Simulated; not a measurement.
# S8Cu2Cs2Sm4, PBE: a self-consistent calculation at fixed positions

Program: an electronic-structure code (development build), plane waves with its own PAW datasets. The cell is a known structure type with other elements put in, then strained and with its atoms displaced. It was generated, and needn't be a real material.

## Input

Lengths are in Å, energies in eV and positions fractional. Keys for the starting density, mixing and convergence are left out.

```yaml
crystal:
  lattice:
    - [3.988804, 0.123013, 0.065643]
    - [1.784031, -6.881087, 0.065831]
    - [-0.225252, 0.066233, -14.101453]
  atoms:
    - { symbol: S, position: [0.257117, 0.479402, 0.389053] }
    - { symbol: S, position: [0.735715, 0.53233, 0.894811] }
    - { symbol: S, position: [0.753241, 0.529047, 0.61599] }
    - { symbol: S, position: [0.274522, 0.477488, 0.10997] }
    - { symbol: S, position: [0.440398, 0.157244, 0.751221] }
    - { symbol: S, position: [0.58565, 0.848564, 0.254779] }
    - { symbol: Cu, position: [0.836621, 0.333706, 0.752345] }
    - { symbol: Cu, position: [0.182938, 0.657342, 0.245565] }
    - { symbol: Cs, position: [0.109863, 0.787062, 0.749211] }
    - { symbol: Cs, position: [0.898735, 0.216249, 0.253221] }
    - { symbol: S, position: [0.987245, 0.00738, 0.99767] }
    - { symbol: S, position: [0.997621, 0.995164, 0.49925] }
    - { symbol: Sm, position: [0.359073, 0.254042, 0.940124] }
    - { symbol: Sm, position: [0.621119, 0.734571, 0.437122] }
    - { symbol: Sm, position: [0.642652, 0.735491, 0.058122] }
    - { symbol: Sm, position: [0.362327, 0.270064, 0.556511] }
kpoints:
  mp_grid: { grid: [5, 3, 2], shift: [0.0, 0.0, 0.5] }
magnetization:
  spin_polarized: false
scf:
  occupations: { method: fermi_dirac }
  lower_state_search: "off"
hamiltonian:
  pseudopotentials: { kind: paw }
  xc: pbe
basis:
  ecutwfc: 420
```

## Result

- Free energy: -64793.4053 eV per cell, -4049.5878 eV per atom (its zero depends on the PAW datasets)
- Energy extrapolated to zero smearing: -64791.8187 eV per cell
- Valence electrons: 168
- k-points at the start of the run: 15
- Spin: not polarised

Electrons near each atom are the smooth valence density's integral over a sphere (radii in Å: S 1.32, Cu 1.40, Cs 1.40, Sm 1.40). The spheres may overlap, only waves up to 11 Å⁻¹ are summed, and the values aren't ionic charges.

| Atom | Electrons |
|---|---|
| S 1 | 5.44 |
| S 2 | 5.39 |
| S 3 | 5.39 |
| S 4 | 5.43 |
| S 5 | 5.44 |
| S 6 | 5.41 |
| Cu 7 | 18.64 |
| Cu 8 | 18.65 |
| Cs 9 | 6.75 |
| Cs 10 | 6.75 |
| S 11 | 5.38 |
| S 12 | 5.35 |
| Sm 13 | 13.68 |
| Sm 14 | 13.71 |
| Sm 15 | 13.68 |
| Sm 16 | 13.66 |

Long-wave Fourier components of the smooth valence density, as its integral over the cell times exp(-iG·r), in electrons:

| h k l | d, Å | Re | Im |
|---|---|---|---|
| 0 0 1 | 14.095 | 0.78 | -0.34 |
| 0 0 2 | 7.048 | -5.62 | 1.28 |
| 0 1 0 | 6.933 | -24.7 | -0.15 |
| 0 1 -1 | 6.248 | -41.9 | -1.20 |
| 0 1 1 | 6.194 | 43.0 | 1.11 |
| 0 1 -2 | 4.970 | 11.8 | -1.33 |
| 0 1 2 | 4.915 | 14.0 | 1.67 |
| 0 0 3 | 4.698 | -0.28 | -0.42 |
| 0 1 -3 | 3.909 | -10.6 | 1.02 |
| 1 0 0 | 3.891 | -6.13 | -0.83 |
| 0 1 3 | 3.870 | 12.5 | 0.76 |
| 1 0 -1 | 3.779 | 18.0 | -1.11 |
| 1 1 0 | 3.766 | -6.26 | -0.72 |
| 1 0 1 | 3.723 | -16.5 | 3.12 |

This state isn't known to be the ground state.
